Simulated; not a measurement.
# Ge4Os2, r2SCAN: a self-consistent calculation at fixed positions

Program: an electronic-structure code (development build), plane waves with its own PAW datasets. The cell is a known structure type with other elements put in, at an estimated volume. It was generated, and needn't be a real material.

## Input

Lengths are in Å, energies in eV and positions fractional. Keys for the starting density, mixing and convergence are left out.

```yaml
crystal:
  lattice:
    - [0.0, 3.861689, 0.0]
    - [3.861689, 0.0, 0.0]
    - [1.930845, 1.930845, -6.504332]
  atoms:
    - { symbol: Ge, position: [0.415, 0.415, 0.17] }
    - { symbol: Ge, position: [0.165, 0.665, 0.67] }
    - { symbol: Ge, position: [0.335, 0.835, 0.33] }
    - { symbol: Ge, position: [0.585, 0.585, 0.83] }
    - { symbol: Os, position: [0.0, 0.0, 0.0] }
    - { symbol: Os, position: [0.75, 0.25, 0.5] }
kpoints:
  mp_grid: { grid: [5, 5, 3], shift: [0.0, 0.0, 0.0] }
magnetization:
  spin_polarized: false
scf:
  occupations: { method: fermi_dirac }
  lower_state_search: "off"
hamiltonian:
  pseudopotentials: { kind: paw }
  xc: r2scan
basis:
  ecutwfc: 500
```

## Result

- Free energy: -39995.5862 eV per cell, -6665.9310 eV per atom (its zero depends on the PAW datasets)
- Energy extrapolated to zero smearing: -39995.4849 eV per cell
- Valence electrons: 88
- k-points at the start of the run: 24
- Spin: not polarised

Electrons near each atom are the smooth valence density's integral over a sphere (radii in Å: Ge 1.40, Os 1.40). The spheres may overlap, only waves up to 11 Å⁻¹ are summed, and the values aren't ionic charges.

| Atom | Electrons |
|---|---|
| Ge 1 | 13.66 |
| Ge 2 | 13.66 |
| Ge 3 | 13.66 |
| Ge 4 | 13.66 |
| Os 5 | 14.61 |
| Os 6 | 14.61 |

Long-wave Fourier components of the smooth valence density, as its integral over the cell times exp(-iG·r), in electrons:

| h k l | d, Å | Re | Im |
|---|---|---|---|
| 0 1 0 | 3.702 | -7.54 | 7.54 |
| 0 1 1 | 3.702 | -7.54 | -7.54 |
| 1 0 0 | 3.702 | -7.54 | -7.54 |
| 1 0 1 | 3.702 | -7.54 | 7.54 |
| 0 0 2 | 3.252 | -1.84 | 0.00 |
| 0 1 2 | 2.884 | 9.37 | -9.37 |
| 0 1 -1 | 2.884 | 9.37 | 9.37 |
| 1 0 2 | 2.884 | 9.37 | 9.37 |
| 1 0 -1 | 2.884 | 9.37 | -9.37 |
| 1 1 0 | 2.518 | 31.5 | 0.00 |
| 1 -1 1 | 2.518 | 31.5 | 0.00 |
| 1 -1 -1 | 2.518 | 31.5 | 0.00 |
| 1 1 2 | 2.518 | 31.5 | 0.00 |
| 0 1 3 | 2.158 | 19.6 | 19.6 |

This state isn't known to be the ground state.
